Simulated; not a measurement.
# TiGd2Si2, a composed functional: a self-consistent calculation at fixed positions

Program: an electronic-structure code (development build), plane waves with its own PAW datasets. The cell is a crystal's, with a point defect. It was generated, and needn't be a real material.

## Input

Lengths are in Å, energies in eV and positions fractional. Keys for the starting density, mixing and convergence are left out.

```yaml
crystal:
  lattice:
    - [4.044997, -0.00795, -0.001288]
    - [-0.00795, 4.045209, -0.004611]
    - [-0.002432, -0.008706, 7.627645]
  atoms:
    - { symbol: Ti, position: [0.728811, 0.294217, 0.989041], spin: 1.0 }
    - { symbol: Gd, position: [0.189042, 0.240912, 0.653137], spin: 7.0 }
    - { symbol: Gd, position: [0.680959, 0.751487, 0.371565], spin: 7.0 }
    - { symbol: Si, position: [0.27109, 0.246112, 0.255628], spin: 0.0 }
    - { symbol: Si, position: [0.721483, 0.764971, 0.758406], spin: 0.0 }
kpoints:
  mp_grid: { grid: [3, 3, 1], shift: [0, 0, 0] }
magnetization:
  spin_polarized: true
scf:
  occupations: { method: fermi_dirac }
hamiltonian:
  pseudopotentials: { kind: paw }
  xc: { exchange: pbe, correlation: pbe, exx: { coeff: 0.094 } }
basis:
  ecutwfc: 420
```

## Result

The hybrid ran on the mesh above. Its free energy and density were then corrected to a 5×5×3 mesh, by adding the change that a PBE run showed between the two meshes.

- Free energy: -22437.8814 eV per cell, -4487.5763 eV per atom (its zero depends on the PAW datasets)
- Valence electrons: 56
- k-points at the start of the run: 5
- Spin: collinear
- Total spin moment of the cell: about 16.1 μB

Electrons near each atom are the smooth valence density's integral over a sphere (radii in Å: Ti 1.40, Gd 1.40, Si 1.40). The spheres may overlap, only waves up to 11 Å⁻¹ are summed, and the values aren't ionic charges. The spin moments are the program's own, from other spheres that don't overlap.

| Atom | Electrons | Spin moment, μB |
|---|---|---|
| Ti 1 | 10.58 | 0.98 |
| Gd 2 | 15.75 | 7.15 |
| Gd 3 | 15.76 | 7.10 |
| Si 4 | 3.30 | -0.14 |
| Si 5 | 3.40 | -0.11 |

Long-wave Fourier components of the smooth valence density, as its integral over the cell times exp(-iG·r), in electrons:

| h k l | d, Å | Re | Im |
|---|---|---|---|
| 0 0 1 | 7.628 | -9.52 | 2.35 |
| 0 1 0 | 4.045 | -1.30 | -8.38 |
| 1 0 0 | 4.045 | -2.45 | 8.38 |
| 0 0 2 | 3.814 | -0.27 | 2.30 |
| 0 1 -1 | 3.577 | -18.1 | -9.54 |
| 1 0 -1 | 3.575 | -13.0 | -0.10 |
| 1 0 1 | 3.573 | 12.7 | 14.2 |
| 0 1 1 | 3.570 | 12.7 | -8.67 |
| 1 -1 0 | 2.866 | 13.8 | 4.68 |
| 1 1 0 | 2.855 | -12.8 | -9.19 |
| 0 1 -2 | 2.778 | 15.8 | -2.69 |
| 1 0 -2 | 2.776 | 16.5 | 16.9 |
| 1 0 2 | 2.774 | -19.8 | 1.63 |
| 0 1 2 | 2.772 | -19.9 | -4.10 |

This state isn't known to be the ground state.
